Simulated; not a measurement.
# Rh3PrB2, PBE: a self-consistent calculation at fixed positions

Program: an electronic-structure code (development build), plane waves with its own PAW datasets. The cell is strained, with displaced atoms. It was generated, and needn't be a real material.

## Input

Lengths are in Å, energies in eV and positions fractional. Keys for the starting density, mixing and convergence are left out.

```yaml
crystal:
  lattice:
    - [2.788612, 4.905334, -0.006077]
    - [-2.713291, 4.861847, 0.049832]
    - [-0.031788, 0.014363, 3.097967]
  atoms:
    - { symbol: Rh, position: [0.499679, 0.507124, 0.501376] }
    - { symbol: Rh, position: [0.497013, 0.001652, 0.501684] }
    - { symbol: Rh, position: [0.995665, 0.50793, 0.499743] }
    - { symbol: Pr, position: [0.002122, 0.002247, 0.002722] }
    - { symbol: B, position: [0.331063, 0.329949, 0.987546] }
    - { symbol: B, position: [0.663362, 0.671669, 0.002123] }
kpoints:
  mp_grid: { grid: [4, 4, 6], shift: [0.5, 0.5, 0.0] }
magnetization:
  spin_polarized: false
scf:
  occupations: { method: cold, width: 0.1928 }
  lower_state_search: "off"
hamiltonian:
  pseudopotentials: { kind: paw }
  xc: pbe
basis:
  ecutwfc: 420
```

## Result

- Free energy: -26458.4817 eV per cell, -4409.7470 eV per atom (its zero depends on the PAW datasets)
- Energy extrapolated to zero smearing: -26458.4473 eV per cell
- Valence electrons: 70
- k-points at the start of the run: 48
- Spin: not polarised

Electrons near each atom are the smooth valence density's integral over a sphere (radii in Å: Rh 1.40, Pr 1.40, B 1.15). The spheres may overlap, only waves up to 11 Å⁻¹ are summed, and the values aren't ionic charges.

| Atom | Electrons |
|---|---|
| Rh 1 | 16.48 |
| Rh 2 | 16.58 |
| Rh 3 | 16.52 |
| Pr 4 | 10.49 |
| B 5 | 2.89 |
| B 6 | 2.95 |

Long-wave Fourier components of the smooth valence density, as the integral over the cell of the density times exp(-iG·r), in electrons:

| h k l | d, Å | Re | Im |
|---|---|---|---|
| 1 1 0 | 4.883 | -7.30 | -0.69 |
| 1 0 0 | 4.825 | -7.21 | -0.07 |
| 0 1 0 | 4.761 | -7.05 | 1.07 |
| 0 0 1 | 3.097 | -24.3 | 0.20 |
| 2 1 0 | 2.821 | -2.81 | 0.51 |
| 1 2 0 | 2.782 | -2.84 | 0.00 |
| 1 -1 0 | 2.750 | -2.86 | -0.54 |
| 1 1 1 | 2.627 | 12.7 | 0.01 |
| 0 1 1 | 2.623 | 12.9 | -0.93 |
| 1 0 -1 | 2.623 | 12.7 | 0.18 |
| 1 1 -1 | 2.605 | 12.8 | 0.25 |
| 1 0 1 | 2.591 | 12.7 | -0.44 |
| 0 1 -1 | 2.570 | 12.5 | -0.75 |
| 2 2 0 | 2.442 | 29.1 | -1.23 |

This state isn't known to be the ground state. Spin polarisation was switched off, and a magnetic state may lie much lower.
